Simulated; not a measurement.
# Te4O8, a composed functional: a self-consistent calculation at fixed positions

Program: an electronic-structure code (development build), plane waves with its own PAW datasets. The cell matches entry 1537586 of the Crystallography Open Database, at 0.993 times its volume per atom.

## Input

Lengths are in Å, energies in eV and positions fractional. Keys for the starting density, mixing and convergence are left out.

```yaml
crystal:
  lattice:
    - [4.80159277, 0.0, 0.0]
    - [0.0, 4.80159277, 0.0]
    - [0.0, 0.0, 7.59891319]
  atoms:
    - { symbol: Te, position: [0.0279, 0.0279, 0.0] }
    - { symbol: Te, position: [0.4721, 0.5279, 0.25] }
    - { symbol: Te, position: [0.9721, 0.9721, 0.5] }
    - { symbol: Te, position: [0.5279, 0.4721, 0.75] }
    - { symbol: O, position: [0.145, 0.262, 0.187] }
    - { symbol: O, position: [0.238, 0.645, 0.437] }
    - { symbol: O, position: [0.855, 0.738, 0.687] }
    - { symbol: O, position: [0.762, 0.355, 0.937] }
    - { symbol: O, position: [0.645, 0.238, 0.563] }
    - { symbol: O, position: [0.738, 0.855, 0.313] }
    - { symbol: O, position: [0.355, 0.762, 0.063] }
    - { symbol: O, position: [0.262, 0.145, 0.813] }
kpoints:
  mp_grid: { grid: [4, 4, 3], shift: [0.0, 0.0, 0.0] }
magnetization:
  spin_polarized: false
scf:
  occupations: { method: fermi_dirac, width: 0.0186 }
  lower_state_search: "off"
hamiltonian:
  pseudopotentials: { kind: paw }
  xc: { exchange: pbe, correlation: pbe }
basis:
  ecutwfc: 420
```

## Result

- Free energy: -32450.9405 eV per cell, -2704.2450 eV per atom (its zero depends on the PAW datasets)
- Energy extrapolated to zero smearing: -32450.9405 eV per cell
- Valence electrons: 112
- k-points at the start of the run: 12
- Spin: not polarised

Electrons near each atom are the smooth valence density's integral over a sphere (radii in Å: Te 1.40, O 0.95). The spheres may overlap, only waves up to 11 Å⁻¹ are summed, and the values aren't ionic charges.

| Atom | Electrons |
|---|---|
| Te 1 | 14.51 |
| Te 2 | 14.51 |
| Te 3 | 14.51 |
| Te 4 | 14.51 |
| O 5 | 5.76 |
| O 6 | 5.76 |
| O 7 | 5.76 |
| O 8 | 5.76 |
| O 9 | 5.76 |
| O 10 | 5.76 |
| O 11 | 5.76 |
| O 12 | 5.76 |

Long-wave Fourier components of the smooth valence density, as its integral over the cell times exp(-iG·r), in electrons:

| h k l | d, Å | Re | Im |
|---|---|---|---|
| 0 1 1 | 4.059 | 8.97 | -8.97 |
| 0 1 -1 | 4.059 | -8.97 | -8.97 |
| 1 0 1 | 4.059 | -8.97 | -8.97 |
| 1 0 -1 | 4.059 | 8.97 | -8.97 |
| 1 1 0 | 3.395 | 37.3 | 0.00 |
| 1 -1 0 | 3.395 | 37.3 | 0.00 |
| 1 1 1 | 3.100 | 0.00 | -21.4 |
| 1 1 -1 | 3.100 | 0.00 | -21.4 |
| 1 -1 1 | 3.100 | 21.4 | 0.00 |
| 1 -1 -1 | 3.100 | -21.4 | 0.00 |
| 0 1 2 | 2.979 | 29.3 | 0.00 |
| 0 1 -2 | 2.979 | 29.3 | 0.00 |
| 1 0 2 | 2.979 | 29.3 | 0.00 |
| 1 0 -2 | 2.979 | 29.3 | 0.00 |

This state isn't known to be the ground state.
